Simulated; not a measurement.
# HRh3Li, PBE: a self-consistent calculation at fixed positions

Program: an electronic-structure code (development build), plane waves with its own PAW datasets. The cell is a crystal's, with a point defect. It was generated, and needn't be a real material.

## Input

Lengths are in Å, energies in eV and positions fractional. Keys for the starting density, mixing and convergence are left out.

```yaml
crystal:
  lattice:
    - [3.790065, -0.003072, 0.010816]
    - [-0.003072, 3.764119, -0.007321]
    - [0.010816, -0.007321, 3.840189]
  atoms:
    - { symbol: H, position: [0.987886, 0.496477, 0.484274] }
    - { symbol: Rh, position: [0.496482, 0.001068, 0.48943] }
    - { symbol: Rh, position: [0.47856, 0.499034, 0.01768] }
    - { symbol: Rh, position: [0.505577, 0.510736, 0.491205] }
    - { symbol: Li, position: [0.999675, 0.017723, 0.006256] }
kpoints:
  mp_grid: { grid: [5, 5, 5], shift: [0.5, 0.0, 0.0] }
magnetization:
  spin_polarized: false
scf:
  occupations: { method: fermi_dirac }
  lower_state_search: "off"
hamiltonian:
  pseudopotentials: { kind: paw }
  xc: pbe
basis:
  ecutwfc: 420
```

## Result

- Free energy: -19410.5092 eV per cell, -3882.1018 eV per atom (its zero depends on the PAW datasets)
- Energy extrapolated to zero smearing: -19410.4701 eV per cell
- Valence electrons: 55
- k-points at the start of the run: 63
- Spin: not polarised

Electrons near each atom are the smooth valence density's integral over a sphere (radii in Å: H 0.66, Rh 1.40, Li 1.40). The spheres may overlap, only waves up to 11 Å⁻¹ are summed, and the values aren't ionic charges.

| Atom | Electrons |
|---|---|
| H 1 | 0.61 |
| Rh 2 | 18.82 |
| Rh 3 | 18.59 |
| Rh 4 | 20.90 |
| Li 5 | 3.03 |

Long-wave Fourier components of the smooth valence density, as its integral over the cell times exp(-iG·r), in electrons:

| h k l | d, Å | Re | Im |
|---|---|---|---|
| 0 0 1 | 3.840 | -11.2 | -3.11 |
| 1 0 0 | 3.790 | -34.6 | -1.47 |
| 0 1 0 | 3.764 | -11.1 | 0.41 |
| 1 0 1 | 2.705 | 10.8 | 0.67 |
| 0 1 -1 | 2.693 | -7.55 | -1.80 |
| 1 0 -1 | 2.690 | 11.0 | -3.62 |
| 0 1 1 | 2.683 | -7.48 | 0.12 |
| 1 -1 0 | 2.673 | 10.6 | 1.42 |
| 1 1 0 | 2.669 | 10.5 | -0.05 |
| 1 -1 1 | 2.201 | 9.78 | 0.34 |
| 1 1 1 | 2.193 | 9.70 | 1.06 |
| 1 1 -1 | 2.190 | 9.56 | 2.66 |
| 1 -1 -1 | 2.187 | 9.46 | 1.95 |
| 0 0 2 | 1.920 | 20.6 | 0.06 |

This state isn't known to be the ground state.
